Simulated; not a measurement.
# Tm2Sr2Cu2S6, PBE: a self-consistent calculation at fixed positions

Program: an electronic-structure code (development build), plane waves with its own PAW datasets. The cell is a known structure type with other elements put in, at an estimated volume. It was generated, and needn't be a real material.

## Input

Lengths are in Å, energies in eV and positions fractional. Keys for the starting density, mixing and convergence are left out.

```yaml
crystal:
  lattice:
    - [3.943731, 0.0, 0.0]
    - [1.971866, -6.509679, 0.0]
    - [0.0, 0.0, -10.141144]
  atoms:
    - { symbol: Tm, position: [0.0, 0.0, 0.0] }
    - { symbol: Tm, position: [0.0, 0.0, 0.5] }
    - { symbol: Sr, position: [0.74764, 0.50472, 0.75] }
    - { symbol: Sr, position: [0.25236, 0.49528, 0.25] }
    - { symbol: Cu, position: [0.47116, 0.05768, 0.75] }
    - { symbol: Cu, position: [0.52884, 0.94232, 0.25] }
    - { symbol: S, position: [0.3642, 0.2716, 0.9342] }
    - { symbol: S, position: [0.6358, 0.7284, 0.4342] }
    - { symbol: S, position: [0.6358, 0.7284, 0.0658] }
    - { symbol: S, position: [0.3642, 0.2716, 0.5658] }
    - { symbol: S, position: [0.0755, 0.849, 0.75] }
    - { symbol: S, position: [0.9245, 0.151, 0.25] }
kpoints:
  mp_grid: { grid: [5, 3, 2], shift: [0.0, 0.5, 0.5] }
magnetization:
  spin_polarized: false
scf:
  occupations: { method: fermi_dirac }
  lower_state_search: "off"
hamiltonian:
  pseudopotentials: { kind: paw }
  xc: pbe
basis:
  ecutwfc: 420
```

## Result

- Free energy: -51592.8087 eV per cell, -4299.4007 eV per atom (its zero depends on the PAW datasets)
- Energy extrapolated to zero smearing: -51592.3609 eV per cell
- Valence electrons: 140
- k-points at the start of the run: 8
- Spin: not polarised

Electrons near each atom are the smooth valence density's integral over a sphere (radii in Å: Tm 1.40, Sr 1.40, Cu 1.40, S 1.32). The spheres may overlap, only waves up to 11 Å⁻¹ are summed, and the values aren't ionic charges.

| Atom | Electrons |
|---|---|
| Tm 1 | 20.91 |
| Tm 2 | 20.91 |
| Sr 3 | 7.99 |
| Sr 4 | 7.99 |
| Cu 5 | 18.71 |
| Cu 6 | 18.71 |
| S 7 | 5.38 |
| S 8 | 5.38 |
| S 9 | 5.38 |
| S 10 | 5.38 |
| S 11 | 5.47 |
| S 12 | 5.47 |

Long-wave Fourier components of the smooth valence density, as its integral over the cell times exp(-iG·r), in electrons:

| h k l | d, Å | Re | Im |
|---|---|---|---|
| 0 1 0 | 6.510 | 61.7 | 0.00 |
| 0 1 1 | 5.478 | 11.7 | 0.00 |
| 0 1 -1 | 5.478 | -11.7 | 0.00 |
| 0 0 2 | 5.071 | -6.01 | 0.00 |
| 0 1 2 | 4.000 | 12.2 | 0.00 |
| 0 1 -2 | 4.000 | 12.2 | 0.00 |
| 1 0 0 | 3.774 | 0.71 | 0.00 |
| 1 1 0 | 3.774 | 0.71 | 0.00 |
| 1 0 1 | 3.537 | 1.92 | 0.00 |
| 1 0 -1 | 3.537 | -1.92 | 0.00 |
| 1 1 1 | 3.537 | -1.92 | 0.00 |
| 1 1 -1 | 3.537 | 1.92 | 0.00 |
| 0 2 0 | 3.255 | 51.8 | 0.00 |
| 0 2 1 | 3.099 | 13.5 | 0.00 |

This state isn't known to be the ground state.
